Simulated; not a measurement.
# Ba2O6MnLi, r2SCAN: a self-consistent calculation at fixed positions

Program: an electronic-structure code (development build), plane waves with its own PAW datasets. The cell is a slab in vacuum. It was generated, and needn't be a real material.

## Input

Lengths are in Å, energies in eV and positions fractional. Keys for the starting density, mixing and convergence are left out.

```yaml
crystal:
  lattice:
    - [5.956867, 0.0, 0.0]
    - [3.073827, 5.151074, 0.0]
    - [0.0, 0.0, 19.977109]
  atoms:
    - { symbol: Ba, position: [0.446196, 0.476769, 0.136576] }
    - { symbol: Ba, position: [0.815515, 0.787517, 0.033982] }
    - { symbol: O, position: [0.968154, 0.472206, 0.137196] }
    - { symbol: O, position: [0.443763, 0.974583, 0.148378] }
    - { symbol: O, position: [0.338156, 0.781752, 0.025711] }
    - { symbol: O, position: [0.809696, 0.256834, 0.021985] }
    - { symbol: O, position: [0.249036, 0.31005, 0.032592] }
    - { symbol: O, position: [0.980332, 0.994677, 0.136325] }
    - { symbol: Mn, position: [0.144032, 0.141192, 0.074717], spin: 4.5 }
    - { symbol: Li, position: [0.753745, 0.849213, 0.195069] }
kpoints:
  mp_grid: { grid: [4, 4, 1], shift: [0.5, 0.5, 0.0] }
magnetization:
  spin_polarized: true
scf:
  occupations: { method: fermi_dirac, width: 0.0365 }
hamiltonian:
  pseudopotentials: { kind: paw }
  xc: r2scan
basis:
  ecutwfc: 500
```

## Result

- Free energy: -19449.8796 eV per cell, -1944.9880 eV per atom (its zero depends on the PAW datasets)
- Energy extrapolated to zero smearing: -19449.8763 eV per cell
- Valence electrons: 74
- k-points at the start of the run: 8
- Spin: collinear
- Total spin moment of the cell: about 0.0 μB

Electrons near each atom are the smooth valence density's integral over a sphere (radii in Å: Ba 1.40, O 0.95, Mn 1.40, Li 1.40). The spheres may overlap, only waves up to 11 Å⁻¹ are summed, and the values aren't ionic charges. The spin moments are the program's own, from other spheres that don't overlap.

| Atom | Electrons | Spin moment, μB |
|---|---|---|
| Ba 1 | 7.32 | 0.01 |
| Ba 2 | 7.34 | 0.00 |
| O 3 | 5.51 | -0.40 |
| O 4 | 5.53 | -0.30 |
| O 5 | 5.44 | -0.55 |
| O 6 | 5.41 | -0.67 |
| O 7 | 5.68 | -0.08 |
| O 8 | 5.49 | -0.56 |
| Mn 9 | 15.32 | 2.21 |
| Li 10 | 2.94 | 0.00 |

Long-wave Fourier components of the smooth valence density, as its integral over the cell times exp(-iG·r), in electrons:

| h k l | d, Å | Re | Im |
|---|---|---|---|
| 0 0 1 | 19.977 | 59.2 | -35.7 |
| 0 0 2 | 9.989 | 26.5 | -49.2 |
| 0 0 3 | 6.659 | -0.66 | -37.4 |
| 1 1 0 | 5.198 | -4.71 | -12.2 |
| 0 1 0 | 5.151 | 8.89 | -7.85 |
| 1 0 0 | 5.115 | 9.23 | -9.32 |
| 1 1 1 | 5.031 | -8.03 | -7.91 |
| 1 1 -1 | 5.031 | 1.86 | -14.5 |
| 0 0 4 | 4.994 | -7.84 | -16.5 |
| 0 1 1 | 4.988 | 4.16 | -12.4 |
| 0 1 -1 | 4.988 | 9.98 | -3.15 |
| 1 0 1 | 4.955 | 4.52 | -12.3 |
| 1 0 -1 | 4.955 | 12.7 | -5.22 |
| 1 1 2 | 4.611 | -9.21 | -4.07 |

This state isn't known to be the ground state.
